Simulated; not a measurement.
# Mo2Tl4, a composed functional: a self-consistent calculation at fixed positions

Program: an electronic-structure code (development build), plane waves with its own PAW datasets. The cell is a known structure type with other elements put in, at an estimated volume. It was generated, and needn't be a real material.

## Input

Lengths are in Å, energies in eV and positions fractional. Keys for the starting density, mixing and convergence are left out.

```yaml
crystal:
  lattice:
    - [-3.186217, 3.186217, 2.72558]
    - [3.186217, -3.186217, 2.72558]
    - [3.186217, 3.186217, -2.72558]
  atoms:
    - { symbol: Mo, position: [0.25, 0.25, 0.0] }
    - { symbol: Mo, position: [0.75, 0.75, 0.0] }
    - { symbol: Tl, position: [0.6529, 0.1529, 0.8058] }
    - { symbol: Tl, position: [0.1529, 0.3471, 0.5] }
    - { symbol: Tl, position: [0.3471, 0.8471, 0.1942] }
    - { symbol: Tl, position: [0.8471, 0.6529, 0.5] }
kpoints:
  mp_grid: { grid: [4, 4, 4], shift: [0.5, 0.5, 0.5] }
magnetization:
  spin_polarized: false
scf:
  occupations: { method: fermi_dirac }
  lower_state_search: "off"
hamiltonian:
  pseudopotentials: { kind: paw }
  xc: { exchange: { pbe: 0.68, b88: 0.32 }, correlation: lyp }
basis:
  ecutwfc: 420
```

## Result

- Free energy: -55681.3306 eV per cell, -9280.2218 eV per atom (its zero depends on the PAW datasets)
- Energy extrapolated to zero smearing: -55681.2685 eV per cell
- Valence electrons: 80
- k-points at the start of the run: 11
- Spin: not polarised

Electrons near each atom are the smooth valence density's integral over a sphere (radii in Å: Mo 1.40, Tl 1.40). The spheres may overlap, only waves up to 11 Å⁻¹ are summed, and the values aren't ionic charges.

| Atom | Electrons |
|---|---|
| Mo 1 | 12.94 |
| Mo 2 | 12.94 |
| Tl 3 | 11.66 |
| Tl 4 | 11.66 |
| Tl 5 | 11.66 |
| Tl 6 | 11.66 |

Long-wave Fourier components of the smooth valence density, as its integral over the cell times exp(-iG·r), in electrons:

| h k l | d, Å | Re | Im |
|---|---|---|---|
| 1 -1 0 | 4.506 | 8.73 | 0.00 |
| 0 0 1 | 4.506 | 8.73 | 0.00 |
| 1 -1 -1 | 3.186 | 6.40 | 0.00 |
| 1 -1 1 | 3.186 | 6.40 | 0.00 |
| 1 1 -1 | 2.726 | 10.8 | 0.00 |
| 0 1 1 | 2.526 | 17.2 | 0.00 |
| 1 -2 0 | 2.526 | -17.2 | 0.00 |
| 1 -2 1 | 2.526 | 17.2 | 0.00 |
| 0 1 -2 | 2.526 | -17.2 | 0.00 |
| 1 0 1 | 2.526 | -17.2 | 0.00 |
| 1 0 -2 | 2.526 | 17.2 | 0.00 |
| 2 -1 0 | 2.526 | 17.2 | 0.00 |
| 2 -1 -1 | 2.526 | -17.2 | 0.00 |
| 0 2 -1 | 2.332 | -17.7 | 0.00 |

This state isn't known to be the ground state.
